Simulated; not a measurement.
# Ba2MgTiO6, PBEsol +U: a self-consistent calculation at fixed positions

Program: an electronic-structure code (development build), plane waves with its own PAW datasets. The cell is a known structure type with other elements put in, then strained and with its atoms displaced. It was generated, and needn't be a real material.

## Input

Lengths are in Å, energies in eV and positions fractional. Keys for the starting density, mixing and convergence are left out.

```yaml
crystal:
  lattice:
    - [-0.000868, 4.093317, 4.091865]
    - [4.09042, -0.000262, 4.091259]
    - [4.088766, 4.091056, 0.001393]
  atoms:
    - { symbol: Ba, position: [0.229453, 0.2245, 0.247118] }
    - { symbol: Ba, position: [0.758691, 0.742897, 0.775255] }
    - { symbol: Mg, position: [0.034929, 0.995955, 0.991095] }
    - { symbol: Ti, position: [0.478576, 0.478284, 0.513554], spin: 0.5 }
    - { symbol: O, position: [0.724008, 0.232216, 0.273159] }
    - { symbol: O, position: [0.229367, 0.727338, 0.277688] }
    - { symbol: O, position: [0.275959, 0.706212, 0.768021] }
    - { symbol: O, position: [0.800513, 0.221792, 0.775017] }
    - { symbol: O, position: [0.259768, 0.236199, 0.72683] }
    - { symbol: O, position: [0.694022, 0.777812, 0.267489] }
kpoints:
  mp_grid: { grid: [4, 4, 4], shift: [0.0, 0.0, 0.0] }
magnetization:
  spin_polarized: true
scf:
  occupations: { method: fermi_dirac }
hamiltonian:
  pseudopotentials: { kind: paw }
  xc: pbesol
  hubbard:
    projectors: all-electron-ortho-atomic
    sites: [{ species: Ti, l: d, u_eff: 5.84 }]
    double_counting: amf
basis:
  ecutwfc: 420
```

## Result

- Free energy: -19485.7102 eV per cell, -1948.5710 eV per atom (its zero depends on the PAW datasets)
- Energy extrapolated to zero smearing: -19485.6121 eV per cell
- Valence electrons: 78
- k-points at the start of the run: 36
- Spin: collinear
- Total spin moment of the cell: about -1.9 μB

Electrons near each atom are the smooth valence density's integral over a sphere (radii in Å: Ba 1.40, Mg 1.40, Ti 1.40, O 0.95). The spheres may overlap, only waves up to 11 Å⁻¹ are summed, and the values aren't ionic charges. The spin moments are the program's own, from other spheres that don't overlap.

| Atom | Electrons | Spin moment, μB |
|---|---|---|
| Ba 1 | 7.40 | -0.01 |
| Ba 2 | 7.39 | 0.00 |
| Mg 3 | 10.19 | 0.00 |
| Ti 4 | 11.62 | 0.05 |
| O 5 | 5.57 | -0.26 |
| O 6 | 5.62 | -0.17 |
| O 7 | 5.58 | -0.27 |
| O 8 | 5.52 | -0.46 |
| O 9 | 5.67 | -0.13 |
| O 10 | 5.49 | -0.50 |

Eigenvalues of the Hubbard occupation matrices (spin up; spin down):

- Ti 4 3d: 0.19 0.20 0.21 0.30 0.33; 0.17 0.18 0.18 0.29 0.32

Long-wave Fourier components of the smooth valence density, as its integral over the cell times exp(-iG·r), in electrons:

| h k l | d, Å | Re | Im |
|---|---|---|---|
| 1 0 0 | 4.725 | -1.52 | -3.65 |
| 0 1 0 | 4.724 | 0.56 | -1.20 |
| 1 1 1 | 4.724 | -0.38 | -3.24 |
| 0 0 1 | 4.722 | -1.51 | 1.20 |
| 1 0 1 | 4.092 | 16.6 | 2.48 |
| 1 1 0 | 4.091 | 15.8 | 0.94 |
| 0 1 1 | 4.090 | 16.2 | -0.24 |
| 2 1 1 | 2.894 | 11.5 | 0.25 |
| 1 -1 0 | 2.894 | 11.7 | 3.22 |
| 1 2 1 | 2.893 | 11.1 | 0.09 |
| 0 1 -1 | 2.893 | 11.3 | 2.90 |
| 1 0 -1 | 2.892 | 11.6 | -1.24 |
| 1 1 2 | 2.892 | 11.5 | 4.17 |
| 2 0 1 | 2.468 | -8.56 | -2.83 |

This state isn't known to be the ground state.
